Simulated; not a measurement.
# In2P2, r2SCAN: a self-consistent calculation at fixed positions

Program: an electronic-structure code (development build), plane waves with its own PAW datasets. The cell is a known structure type with other elements put in, at an estimated volume. It was generated, and needn't be a real material.

## Input

Lengths are in Å, energies in eV and positions fractional. Keys for the starting density, mixing and convergence are left out.

```yaml
crystal:
  lattice:
    - [4.120477, 0.0, 0.0]
    - [2.060238, -5.528429, 0.0]
    - [0.0, 0.0, -4.246782]
  atoms:
    - { symbol: In, position: [0.3986, 0.2028, 0.75] }
    - { symbol: In, position: [0.6014, 0.7972, 0.25] }
    - { symbol: P, position: [0.1443, 0.7114, 0.75] }
    - { symbol: P, position: [0.8557, 0.2886, 0.25] }
kpoints:
  mp_grid: { grid: [5, 3, 4], shift: [0.5, 0.0, 0.5] }
magnetization:
  spin_polarized: false
scf:
  occupations: { method: gaussian, width: 0.0129 }
  lower_state_search: "off"
hamiltonian:
  pseudopotentials: { kind: paw }
  xc: r2scan
basis:
  ecutwfc: 500
```

## Result

- Free energy: -12740.4701 eV per cell, -3185.1175 eV per atom (its zero depends on the PAW datasets)
- Energy extrapolated to zero smearing: -12740.4701 eV per cell
- Valence electrons: 36
- k-points at the start of the run: 16
- Spin: not polarised

Electrons near each atom are the smooth valence density's integral over a sphere (radii in Å: In 1.40, P 1.39). The spheres may overlap, only waves up to 11 Å⁻¹ are summed, and the values aren't ionic charges.

| Atom | Electrons |
|---|---|
| In 1 | 11.27 |
| In 2 | 11.27 |
| P 3 | 4.13 |
| P 4 | 4.13 |

Long-wave Fourier components of the smooth valence density, as its integral over the cell times exp(-iG·r), in electrons:

| h k l | d, Å | Re | Im |
|---|---|---|---|
| 0 1 0 | 5.528 | 4.44 | 0.00 |
| 1 1 0 | 3.861 | -11.2 | 0.00 |
| 1 0 0 | 3.861 | -11.2 | 0.00 |
| 0 1 1 | 3.368 | 11.5 | 0.00 |
| 0 1 -1 | 3.368 | -11.5 | 0.00 |
| 1 1 1 | 2.857 | -10.9 | 0.00 |
| 1 1 -1 | 2.857 | 10.9 | 0.00 |
| 1 0 1 | 2.857 | 11.0 | 0.00 |
| 1 0 -1 | 2.857 | -11.0 | 0.00 |
| 0 2 0 | 2.764 | -14.0 | 0.00 |
| 1 2 0 | 2.747 | 2.14 | 0.00 |
| 1 -1 0 | 2.747 | 2.12 | 0.00 |
| 0 2 1 | 2.317 | 7.08 | 0.00 |
| 0 2 -1 | 2.317 | -7.08 | 0.00 |

This state isn't known to be the ground state.
